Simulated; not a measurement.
# In2F10, r2SCAN: a self-consistent calculation at fixed positions

Program: an electronic-structure code (development build), plane waves with its own PAW datasets. The cell is a known structure type with other elements put in, at an estimated volume. It was generated, and needn't be a real material.

## Input

Lengths are in Å, energies in eV and positions fractional. Keys for the starting density, mixing and convergence are left out.

```yaml
crystal:
  lattice:
    - [3.168791, -0.731348, 4.347719]
    - [-2.407003, 7.050356, 0.0]
    - [-2.361009, -0.731348, 4.347719]
  atoms:
    - { symbol: In, position: [0.71329, 0.71659, 0.89777] }
    - { symbol: In, position: [0.28671, 0.28341, 0.10223] }
    - { symbol: F, position: [0.3066, 0.54412, 0.2504] }
    - { symbol: F, position: [0.6934, 0.45588, 0.7496] }
    - { symbol: F, position: [0.8656, 0.64142, 0.1269] }
    - { symbol: F, position: [0.1344, 0.35858, 0.8731] }
    - { symbol: F, position: [0.4981, 0.7371, 0.7031] }
    - { symbol: F, position: [0.5019, 0.2629, 0.2969] }
    - { symbol: F, position: [0.0757, 0.83926, 0.5651] }
    - { symbol: F, position: [0.9243, 0.16074, 0.4349] }
    - { symbol: F, position: [0.6888, 0.93418, 0.0662] }
    - { symbol: F, position: [0.3112, 0.06582, 0.9338] }
kpoints:
  mp_grid: { grid: [4, 3, 4], shift: [0.5, 0.0, 0.0] }
magnetization:
  spin_polarized: false
scf:
  occupations: { method: fermi_dirac }
  lower_state_search: "off"
hamiltonian:
  pseudopotentials: { kind: paw }
  xc: r2scan
basis:
  ecutwfc: 500
```

## Result

- Free energy: -19305.8086 eV per cell, -1608.8174 eV per atom (its zero depends on the PAW datasets)
- Energy extrapolated to zero smearing: -19305.5070 eV per cell
- Valence electrons: 96
- k-points at the start of the run: 24
- Spin: not polarised

Electrons near each atom are the smooth valence density's integral over a sphere (radii in Å: In 1.40, F 0.96). The spheres may overlap, only waves up to 11 Å⁻¹ are summed, and the values aren't ionic charges.

| Atom | Electrons |
|---|---|
| In 1 | 12.78 |
| In 2 | 12.78 |
| F 3 | 6.68 |
| F 4 | 6.68 |
| F 5 | 6.64 |
| F 6 | 6.64 |
| F 7 | 6.63 |
| F 8 | 6.63 |
| F 9 | 6.65 |
| F 10 | 6.65 |
| F 11 | 6.64 |
| F 12 | 6.64 |

Long-wave Fourier components of the smooth valence density, as its integral over the cell times exp(-iG·r), in electrons:

| h k l | d, Å | Re | Im |
|---|---|---|---|
| 0 1 0 | 6.953 | -7.65 | 0.00 |
| 1 -1 0 | 4.647 | 24.7 | 0.00 |
| 1 0 0 | 4.550 | -6.54 | 0.00 |
| 0 0 1 | 4.417 | 20.2 | 0.00 |
| 1 0 1 | 4.348 | -17.3 | 0.00 |
| 0 1 1 | 4.075 | -18.1 | 0.00 |
| 1 -1 1 | 3.996 | 16.3 | 0.00 |
| 0 2 0 | 3.476 | -16.1 | 0.00 |
| 0 1 -1 | 3.457 | 9.51 | 0.00 |
| 1 1 1 | 3.439 | -11.1 | 0.00 |
| 1 -2 0 | 3.417 | -3.73 | 0.00 |
| 1 1 0 | 3.303 | -16.3 | 0.00 |
| 0 2 1 | 3.007 | -6.91 | 0.00 |
| 1 -2 1 | 2.966 | 10.2 | 0.00 |

This state isn't known to be the ground state.
